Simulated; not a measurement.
# Be2Cl2, r2SCAN: a self-consistent calculation at fixed positions

Program: an electronic-structure code (development build), plane waves with its own PAW datasets. The cell is a known structure type with other elements put in, at an estimated volume. It was generated, and needn't be a real material.

## Input

Lengths are in Å, energies in eV and positions fractional. Keys for the starting density, mixing and convergence are left out.

```yaml
crystal:
  lattice:
    - [3.522629, 0.0, 0.0]
    - [-1.761314, 3.050688, 0.0]
    - [0.0, 0.0, 5.720462]
  atoms:
    - { symbol: Be, position: [0.33333, 0.66667, 0.0] }
    - { symbol: Be, position: [0.66666, 0.33333, 0.5] }
    - { symbol: Cl, position: [0.33333, 0.66667, 0.3775] }
    - { symbol: Cl, position: [0.66666, 0.33333, 0.8775] }
kpoints:
  mp_grid: { grid: [6, 6, 3], shift: [0.0, 0.0, 0.0] }
magnetization:
  spin_polarized: false
scf:
  occupations: { method: gaussian, width: 0.0329 }
  lower_state_search: "off"
hamiltonian:
  pseudopotentials: { kind: paw }
  xc: r2scan
basis:
  ecutwfc: 500
```

## Result

- Free energy: -2351.7905 eV per cell, -587.9476 eV per atom (its zero depends on the PAW datasets)
- Energy extrapolated to zero smearing: -2351.7891 eV per cell
- Valence electrons: 18
- k-points at the start of the run: 14
- Spin: not polarised

Electrons near each atom are the smooth valence density's integral over a sphere (radii in Å: Be 1.31, Cl 1.28). The spheres may overlap, only waves up to 11 Å⁻¹ are summed, and the values aren't ionic charges.

| Atom | Electrons |
|---|---|
| Be 1 | 2.03 |
| Be 2 | 2.03 |
| Cl 3 | 6.37 |
| Cl 4 | 6.37 |

Long-wave Fourier components of the smooth valence density, as its integral over the cell times exp(-iG·r), in electrons:

| h k l | d, Å | Re | Im |
|---|---|---|---|
| 0 1 0 | 3.051 | -3.92 | 0.00 |
| 1 0 0 | 3.051 | -3.92 | 0.00 |
| 1 -1 0 | 3.051 | -3.92 | 0.00 |
| 0 0 2 | 2.860 | 1.01 | 6.29 |
| 0 1 1 | 2.692 | 3.50 | -3.04 |
| 0 1 -1 | 2.692 | -3.50 | -3.04 |
| 1 0 1 | 2.692 | -3.50 | 3.04 |
| 1 0 -1 | 2.692 | 3.50 | 3.04 |
| 1 -1 1 | 2.692 | 3.50 | -3.04 |
| 1 -1 -1 | 2.692 | -3.50 | -3.04 |
| 0 1 2 | 2.087 | -0.10 | -1.66 |
| 0 1 -2 | 2.087 | -0.10 | 1.66 |
| 1 0 2 | 2.087 | -0.10 | -1.66 |
| 1 0 -2 | 2.087 | -0.10 | 1.66 |

This state isn't known to be the ground state.
